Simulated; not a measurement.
# Y3Se4, r2SCAN: a self-consistent calculation at fixed positions

Program: an electronic-structure code (development build), plane waves with its own PAW datasets. The cell is a crystal's, with a point defect. It was generated, and needn't be a real material.

## Input

Lengths are in Å, energies in eV and positions fractional. Keys for the starting density, mixing and convergence are left out.

```yaml
crystal:
  lattice:
    - [-2.76371, 2.668781, 5.72965]
    - [3.02383, -2.829643, 5.940141]
    - [3.110398, 2.96584, 0.024814]
  atoms:
    - { symbol: "Y", position: [0.259721, 0.242531, 0.016659] }
    - { symbol: "Y", position: [0.278667, 0.754774, 0.493642] }
    - { symbol: "Y", position: [0.719163, 0.252469, 0.493313] }
    - { symbol: Se, position: [0.003704, 0.978369, 0.990762] }
    - { symbol: Se, position: [0.979254, 0.522973, 0.505283] }
    - { symbol: Se, position: [0.488982, 0.002748, 0.493859] }
    - { symbol: Se, position: [0.530419, 0.48549, 0.005055] }
kpoints:
  mp_grid: { grid: [3, 3, 4], shift: [0.0, 0.5, 0.0] }
magnetization:
  spin_polarized: false
scf:
  occupations: { method: fermi_dirac }
  lower_state_search: "off"
hamiltonian:
  pseudopotentials: { kind: paw }
  xc: r2scan
basis:
  ecutwfc: 500
```

## Result

- Free energy: -33505.7790 eV per cell, -4786.5399 eV per atom (its zero depends on the PAW datasets)
- Energy extrapolated to zero smearing: -33505.7425 eV per cell
- Valence electrons: 97
- k-points at the start of the run: 19
- Spin: not polarised

Electrons near each atom are the smooth valence density's integral over a sphere (radii in Å: Y 1.40, Se 1.40). The spheres may overlap, only waves up to 11 Å⁻¹ are summed, and the values aren't ionic charges.

| Atom | Electrons |
|---|---|
| Y 1 | 8.74 |
| Y 2 | 8.74 |
| Y 3 | 8.82 |
| Se 4 | 15.09 |
| Se 5 | 14.99 |
| Se 6 | 15.23 |
| Se 7 | 15.23 |

Long-wave Fourier components of the smooth valence density, as its integral over the cell times exp(-iG·r), in electrons:

| h k l | d, Å | Re | Im |
|---|---|---|---|
| 0 1 0 | 6.740 | 0.57 | -6.49 |
| 1 0 0 | 6.425 | -3.55 | -5.53 |
| 1 1 0 | 5.829 | 7.85 | -0.49 |
| 0 0 1 | 4.292 | -7.23 | -1.08 |
| 1 -1 0 | 3.983 | -6.70 | -11.3 |
| 0 1 1 | 3.700 | -0.88 | -7.09 |
| 1 0 -1 | 3.627 | 2.91 | -6.98 |
| 1 2 0 | 3.565 | 1.75 | 6.71 |
| 0 1 -1 | 3.546 | 0.86 | -7.16 |
| 1 0 1 | 3.514 | 1.59 | -2.58 |
| 1 1 1 | 3.473 | 29.7 | 1.40 |
| 1 1 -1 | 3.440 | 29.8 | 0.35 |
| 2 1 0 | 3.424 | -3.61 | 10.4 |
| 0 2 0 | 3.370 | 28.3 | 1.59 |

This state isn't known to be the ground state.
